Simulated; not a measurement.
# V2Ag2Se2, PBE with spin-orbit coupling: a self-consistent calculation at fixed positions

Program: an electronic-structure code (development build), plane waves with its own PAW datasets. The cell is a known structure type with other elements put in, at an estimated volume. It was generated, and needn't be a real material.

## Input

Lengths are in Å, energies in eV and positions fractional. Keys for the starting density, mixing and convergence are left out.

```yaml
crystal:
  lattice:
    - [4.129016, 0.0, 0.0]
    - [0.0, 4.093811, 0.0]
    - [0.0, 0.0, 6.346916]
  atoms:
    - { symbol: V, position: [0.25, 0.75, 0.105], spin: 2, spin_axis: [0.0, 0.0, 1.0] }
    - { symbol: V, position: [0.75, 0.25, 0.895], spin: -2, spin_axis: [0.0, 0.0, 1.0] }
    - { symbol: Ag, position: [0.25, 0.25, 0.449] }
    - { symbol: Ag, position: [0.75, 0.75, 0.551] }
    - { symbol: Se, position: [0.25, 0.25, 0.873] }
    - { symbol: Se, position: [0.75, 0.75, 0.127] }
kpoints:
  mp_grid: { grid: [4, 5, 3], shift: [0.5, 0.0, 0.0] }
magnetization:
  noncollinear: true
  spin_orbit: true
scf:
  occupations: { method: fermi_dirac }
hamiltonian:
  pseudopotentials: { kind: paw_fr }
  xc: pbe
basis:
  ecutwfc: 420
```

## Result

- Free energy: -31946.0250 eV per cell, -5324.3375 eV per atom (its zero depends on the PAW datasets)
- Energy extrapolated to zero smearing: -31945.9627 eV per cell
- Valence electrons: 96
- k-points at the start of the run: 16
- Spin: spinor wavefunctions
- Total spin moment of the cell: about (0.0, 0.0, 0.0) μB

Electrons near each atom are the smooth valence density's integral over a sphere (radii in Å: V 1.40, Ag 1.40, Se 1.40). The spheres may overlap, only waves up to 11 Å⁻¹ are summed, and the values aren't ionic charges. The spin moments are the program's own, under a smooth weight round each atom that overlaps its neighbours', so an atom can show some of a neighbour's spin and they needn't add up to the total.

| Atom | Electrons | Spin moment (x, y, z), μB |
|---|---|---|
| V 1 | 13.04 | 0.00, 0.00, 0.90 |
| V 2 | 13.04 | 0.00, 0.00, -0.90 |
| Ag 3 | 17.99 | 0.00, 0.00, 0.00 |
| Ag 4 | 17.99 | 0.00, 0.00, 0.00 |
| Se 5 | 15.86 | 0.00, 0.00, -0.02 |
| Se 6 | 15.86 | 0.00, 0.00, 0.02 |

Long-wave Fourier components of the smooth valence density, as its integral over the cell times exp(-iG·r), in electrons:

| h k l | d, Å | Re | Im |
|---|---|---|---|
| 0 0 1 | 6.347 | 5.82 | 0.00 |
| 1 0 1 | 3.461 | -3.16 | 0.00 |
| 1 0 -1 | 3.461 | 3.16 | 0.00 |
| 0 1 1 | 3.440 | 19.4 | 0.00 |
| 0 1 -1 | 3.440 | -19.4 | 0.00 |
| 0 0 2 | 3.174 | 24.8 | 0.00 |
| 1 1 0 | 2.907 | -29.5 | 0.00 |
| 1 -1 0 | 2.907 | 29.5 | 0.00 |
| 1 1 1 | 2.643 | 19.7 | 0.00 |
| 1 1 -1 | 2.643 | 19.7 | 0.00 |
| 1 -1 1 | 2.643 | -19.7 | 0.00 |
| 1 -1 -1 | 2.643 | -19.7 | 0.00 |
| 1 0 2 | 2.516 | 18.2 | 0.00 |
| 1 0 -2 | 2.516 | -18.2 | 0.00 |

This state isn't known to be the ground state.
